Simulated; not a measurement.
# Pr4Si4S8, PBE: a self-consistent calculation at fixed positions

Program: an electronic-structure code (development build), plane waves with its own PAW datasets. The cell is a known structure type with other elements put in, then strained and with its atoms displaced. It was generated, and needn't be a real material.

## Input

Lengths are in Å, energies in eV and positions fractional. Keys for the starting density, mixing and convergence are left out.

```yaml
crystal:
  lattice:
    - [6.85817, 0.002299, 0.011244]
    - [0.002534, 7.561901, -7.3e-05]
    - [-1.073186, -0.000433, 7.09967]
  atoms:
    - { symbol: Pr, position: [0.808263, 0.062107, 0.203115] }
    - { symbol: Pr, position: [0.186391, 0.559617, 0.299474] }
    - { symbol: Pr, position: [0.174477, 0.949594, 0.803178] }
    - { symbol: Pr, position: [0.804665, 0.449422, 0.72066] }
    - { symbol: Si, position: [0.39452, 0.14845, 0.414828] }
    - { symbol: Si, position: [0.582558, 0.672932, 0.06955] }
    - { symbol: Si, position: [0.578935, 0.844052, 0.546603] }
    - { symbol: Si, position: [0.415759, 0.34525, 0.932241] }
    - { symbol: S, position: [0.413906, 0.60811, 0.727964] }
    - { symbol: S, position: [0.595399, 0.088866, 0.770179] }
    - { symbol: S, position: [0.589403, 0.393876, 0.264104] }
    - { symbol: S, position: [0.428357, 0.891105, 0.238762] }
    - { symbol: S, position: [0.087416, 0.220018, 0.494484] }
    - { symbol: S, position: [0.911493, 0.726057, 0.026426] }
    - { symbol: S, position: [0.914174, 0.773954, 0.507779] }
    - { symbol: S, position: [0.092043, 0.273767, 0.999176] }
kpoints:
  mp_grid: { grid: [3, 3, 3], shift: [0.0, 0.5, 0.0] }
magnetization:
  spin_polarized: false
scf:
  occupations: { method: fermi_dirac }
  lower_state_search: "off"
hamiltonian:
  pseudopotentials: { kind: paw }
  xc: pbe
basis:
  ecutwfc: 420
```

## Result

- Free energy: -37509.0788 eV per cell, -2344.3174 eV per atom (its zero depends on the PAW datasets)
- Energy extrapolated to zero smearing: -37508.0220 eV per cell
- Valence electrons: 116
- k-points at the start of the run: 14
- Spin: not polarised

Electrons near each atom are the smooth valence density's integral over a sphere (radii in Å: Pr 1.40, Si 1.40, S 1.32). The spheres may overlap, only waves up to 11 Å⁻¹ are summed, and the values aren't ionic charges.

| Atom | Electrons |
|---|---|
| Pr 1 | 10.38 |
| Pr 2 | 10.36 |
| Pr 3 | 10.35 |
| Pr 4 | 10.35 |
| Si 5 | 3.21 |
| Si 6 | 3.22 |
| Si 7 | 3.27 |
| Si 8 | 3.12 |
| S 9 | 5.31 |
| S 10 | 5.26 |
| S 11 | 5.29 |
| S 12 | 5.48 |
| S 13 | 5.37 |
| S 14 | 5.39 |
| S 15 | 5.35 |
| S 16 | 5.36 |

Long-wave Fourier components of the smooth valence density, as its integral over the cell times exp(-iG·r), in electrons:

| h k l | d, Å | Re | Im |
|---|---|---|---|
| 0 1 0 | 7.562 | 0.86 | 0.71 |
| 0 0 1 | 7.101 | 1.18 | -1.33 |
| 1 0 0 | 6.783 | 5.81 | 0.88 |
| 1 0 -1 | 5.313 | 0.80 | 0.65 |
| 0 1 -1 | 5.177 | 3.07 | -0.83 |
| 0 1 1 | 5.176 | 3.38 | -1.34 |
| 1 1 0 | 5.051 | 3.88 | -0.28 |
| 1 -1 0 | 5.048 | -2.91 | 0.73 |
| 1 0 1 | 4.579 | 0.23 | 1.67 |
| 1 1 -1 | 4.348 | -16.3 | -1.56 |
| 1 -1 -1 | 4.346 | -16.4 | -2.42 |
| 1 1 1 | 3.917 | 21.6 | 0.62 |
| 1 -1 1 | 3.916 | 21.1 | 0.73 |
| 0 2 0 | 3.781 | 9.83 | -1.43 |

This state isn't known to be the ground state.
